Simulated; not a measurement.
# PbMgC2O6, PBE: a self-consistent calculation at fixed positions

Program: an electronic-structure code (development build), plane waves with its own PAW datasets. The cell is a known structure type with other elements put in, at an estimated volume. It was generated, and needn't be a real material.

## Input

Lengths are in Å, energies in eV and positions fractional. Keys for the starting density, mixing and convergence are left out.

```yaml
crystal:
  lattice:
    - [2.427257, 4.204129, 0.0]
    - [-2.427257, 4.204129, 0.0]
    - [0.0, -2.802753, 5.298269]
  atoms:
    - { symbol: Pb, position: [0.0, 0.0, 0.0] }
    - { symbol: Mg, position: [0.5, 0.5, 0.5] }
    - { symbol: C, position: [0.2435, 0.2435, 0.7305] }
    - { symbol: C, position: [0.7565, 0.7565, 0.2695] }
    - { symbol: O, position: [0.7618, 0.7662, 0.8367] }
    - { symbol: O, position: [0.3087, 0.7618, 0.8367] }
    - { symbol: O, position: [0.7662, 0.3087, 0.8367] }
    - { symbol: O, position: [0.2382, 0.2338, 0.1633] }
    - { symbol: O, position: [0.6913, 0.2382, 0.1633] }
    - { symbol: O, position: [0.2338, 0.6913, 0.1633] }
kpoints:
  mp_grid: { grid: [5, 5, 4], shift: [0.0, 0.0, 0.0] }
magnetization:
  spin_polarized: false
scf:
  occupations: { method: fermi_dirac }
  lower_state_search: "off"
hamiltonian:
  pseudopotentials: { kind: paw }
  xc: pbe
basis:
  ecutwfc: 420
```

## Result

- Free energy: -17697.7175 eV per cell, -1769.7717 eV per atom (its zero depends on the PAW datasets)
- Energy extrapolated to zero smearing: -17697.6206 eV per cell
- Valence electrons: 68
- k-points at the start of the run: 51
- Spin: not polarised

Electrons near each atom are the smooth valence density's integral over a sphere (radii in Å: Pb 1.40, Mg 1.40, C 1.06, O 0.95). The spheres may overlap, only waves up to 11 Å⁻¹ are summed, and the values aren't ionic charges.

| Atom | Electrons |
|---|---|
| Pb 1 | 15.63 |
| Mg 2 | 9.07 |
| C 3 | 2.80 |
| C 4 | 2.80 |
| O 5 | 5.73 |
| O 6 | 5.73 |
| O 7 | 5.73 |
| O 8 | 5.73 |
| O 9 | 5.73 |
| O 10 | 5.73 |

Long-wave Fourier components of the smooth valence density, as its integral over the cell times exp(-iG·r), in electrons:

| h k l | d, Å | Re | Im |
|---|---|---|---|
| 0 0 1 | 5.298 | 18.7 | 0.00 |
| 0 1 0 | 4.064 | -0.16 | 0.00 |
| 1 0 0 | 4.064 | -0.16 | 0.00 |
| 1 1 -1 | 4.064 | -0.16 | 0.00 |
| 1 1 0 | 3.716 | 19.4 | 0.00 |
| 0 1 -1 | 3.716 | 19.4 | 0.00 |
| 1 0 -1 | 3.716 | 19.4 | 0.00 |
| 0 1 1 | 2.888 | 9.05 | 0.00 |
| 1 0 1 | 2.888 | 9.05 | 0.00 |
| 1 1 -2 | 2.888 | 9.05 | 0.00 |
| 0 0 2 | 2.649 | -1.52 | 0.00 |
| 0 1 -2 | 2.536 | 8.14 | 0.00 |
| 1 0 -2 | 2.536 | 8.14 | 0.00 |
| 1 1 1 | 2.536 | 8.14 | 0.00 |

This state isn't known to be the ground state.
